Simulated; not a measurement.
# V2O2, PBE +U: a self-consistent calculation at fixed positions

Program: an electronic-structure code (development build), plane waves with its own PAW datasets. The cell is a known structure type with other elements put in, at an estimated volume. It was generated, and needn't be a real material.

## Input

Lengths are in Å, energies in eV and positions fractional. Keys for the starting density, mixing and convergence are left out.

```yaml
crystal:
  lattice:
    - [4.39398871, 2.19699436, 2.19699436]
    - [2.19699436, 4.39398871, 2.19699436]
    - [2.19699436, 2.19699436, 4.39398871]
  atoms:
    - { symbol: V, position: [0.0, 0.0, 0.0], spin: 3.0 }
    - { symbol: V, position: [0.5, 0.5, 0.5], spin: -3.0 }
    - { symbol: O, position: [0.25, 0.25, 0.25] }
    - { symbol: O, position: [0.75, 0.75, 0.75] }
kpoints:
  mp_grid: { grid: [7, 7, 7], shift: [0.0, 0.0, 0.0] }
magnetization:
  spin_polarized: true
scf:
  occupations: { method: fermi_dirac, width: 0.0859 }
hamiltonian:
  pseudopotentials: { kind: paw }
  xc: pbe
  hubbard:
    projectors: all-electron-ortho-atomic
    sites: [{ species: V, l: d, u_eff: 6.46 }]
basis:
  ecutwfc: 420
```

## Result

- Free energy: -6956.6223 eV per cell, -1739.1556 eV per atom (its zero depends on the PAW datasets)
- Energy extrapolated to zero smearing: -6956.6223 eV per cell
- Valence electrons: 38
- k-points at the start of the run: 44
- Spin: collinear
- Total spin moment of the cell: about 0.0 μB

Electrons near each atom are the smooth valence density's integral over a sphere (radii in Å: V 1.40, O 0.95). The spheres may overlap, only waves up to 11 Å⁻¹ are summed, and the values aren't ionic charges. The spin moments are the program's own, from other spheres that don't overlap.

| Atom | Electrons | Spin moment, μB |
|---|---|---|
| V 1 | 12.18 | 2.33 |
| V 2 | 12.18 | -2.33 |
| O 3 | 5.78 | 0.00 |
| O 4 | 5.78 | 0.00 |

Long-wave Fourier components of the smooth valence density, as its integral over the cell times exp(-iG·r), in electrons:

| h k l | d, Å | Re | Im |
|---|---|---|---|
| 2 2 2 | 2.537 | 6.79 | 0.00 |
| 1 0 1 | 2.537 | 6.78 | 0.00 |
| 1 1 0 | 2.537 | 6.78 | 0.00 |
| 0 1 1 | 2.537 | 6.78 | 0.00 |
| 1 1 2 | 2.197 | 19.8 | 0.00 |
| 2 1 1 | 2.197 | 19.8 | 0.00 |
| 1 2 1 | 2.197 | 19.8 | 0.00 |
| 3 2 3 | 1.554 | 12.0 | 0.00 |
| 3 3 2 | 1.554 | 12.0 | 0.00 |
| 2 3 3 | 1.554 | 12.0 | 0.00 |
| 0 1 -1 | 1.554 | 12.0 | 0.00 |
| 1 0 -1 | 1.554 | 12.0 | 0.00 |
| 1 -1 0 | 1.554 | 12.0 | 0.00 |
| 3 3 4 | 1.325 | 3.22 | 0.00 |

This state isn't known to be the ground state.
